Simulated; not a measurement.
# CdF2O3VTm, PBE: a self-consistent calculation at fixed positions

Program: an electronic-structure code (development build), plane waves with its own PAW datasets. The cell is a stack of two films. It was generated, and needn't be a real material.

## Input

Lengths are in Å, energies in eV and positions fractional. Keys for the starting density, mixing and convergence are left out.

```yaml
crystal:
  lattice:
    - [3.875593, 0.002446, 0.000794]
    - [-0.002446, -3.871741, 0.003376]
    - [0.0014, -0.005952, 6.829958]
  atoms:
    - { symbol: Cd, position: [0.056499, 0.787742, 0.298234] }
    - { symbol: F, position: [0.545528, 0.817721, 0.099537] }
    - { symbol: F, position: [0.037402, 0.313831, 0.090822] }
    - { symbol: O, position: [0.571373, 0.495996, 0.858925] }
    - { symbol: O, position: [0.056685, 0.519681, 0.568883] }
    - { symbol: O, position: [0.043759, 0.99851, 0.865807] }
    - { symbol: V, position: [0.035171, 0.53328, 0.859423], spin: 2.0 }
    - { symbol: Tm, position: [0.567863, 0.005157, 0.577099], spin: -2.0 }
kpoints:
  mp_grid: { grid: [5, 5, 3], shift: [0.5, 0.5, 0.5] }
magnetization:
  spin_polarized: true
scf:
  occupations: { method: fermi_dirac }
hamiltonian:
  pseudopotentials: { kind: paw }
  xc: pbe
basis:
  ecutwfc: 420
```

## Result

- Free energy: -27398.7333 eV per cell, -3424.8417 eV per atom (its zero depends on the PAW datasets)
- Energy extrapolated to zero smearing: -27398.5937 eV per cell
- Valence electrons: 88
- k-points at the start of the run: 38
- Spin: collinear
- Total spin moment of the cell: about -0.8 μB

Electrons near each atom are the smooth valence density's integral over a sphere (radii in Å: Cd 1.40, F 0.96, O 0.95, V 1.40, Tm 1.40). The spheres may overlap, only waves up to 11 Å⁻¹ are summed, and the values aren't ionic charges. The spin moments are the program's own, from other spheres that don't overlap.

| Atom | Electrons | Spin moment, μB |
|---|---|---|
| Cd 1 | 18.79 | 0.01 |
| F 2 | 6.64 | 0.01 |
| F 3 | 6.76 | 0.01 |
| O 4 | 5.66 | -0.04 |
| O 5 | 5.63 | 0.01 |
| O 6 | 5.67 | -0.02 |
| V 7 | 13.68 | 0.30 |
| Tm 8 | 20.78 | -1.27 |

Long-wave Fourier components of the smooth valence density, as its integral over the cell times exp(-iG·r), in electrons:

| h k l | d, Å | Re | Im |
|---|---|---|---|
| 0 0 1 | 6.830 | -3.17 | 4.83 |
| 1 0 0 | 3.876 | 12.6 | -0.68 |
| 0 1 0 | 3.872 | 7.35 | 17.0 |
| 0 0 2 | 3.415 | 1.73 | -1.92 |
| 1 0 1 | 3.371 | 4.95 | -14.7 |
| 0 1 1 | 3.371 | -4.59 | -7.86 |
| 1 0 -1 | 3.370 | 17.4 | 7.46 |
| 0 1 -1 | 3.366 | -29.0 | 1.07 |
| 1 -1 0 | 2.741 | -20.9 | 1.38 |
| 1 1 0 | 2.737 | -15.7 | 11.3 |
| 0 1 2 | 2.563 | -3.15 | -24.4 |
| 1 0 2 | 2.563 | -7.33 | 27.7 |
| 1 0 -2 | 2.562 | -22.2 | -15.9 |
| 0 1 -2 | 2.559 | 12.9 | 3.86 |

This state isn't known to be the ground state. An open f shell has many self-consistent states, and a run often ends in a higher one.
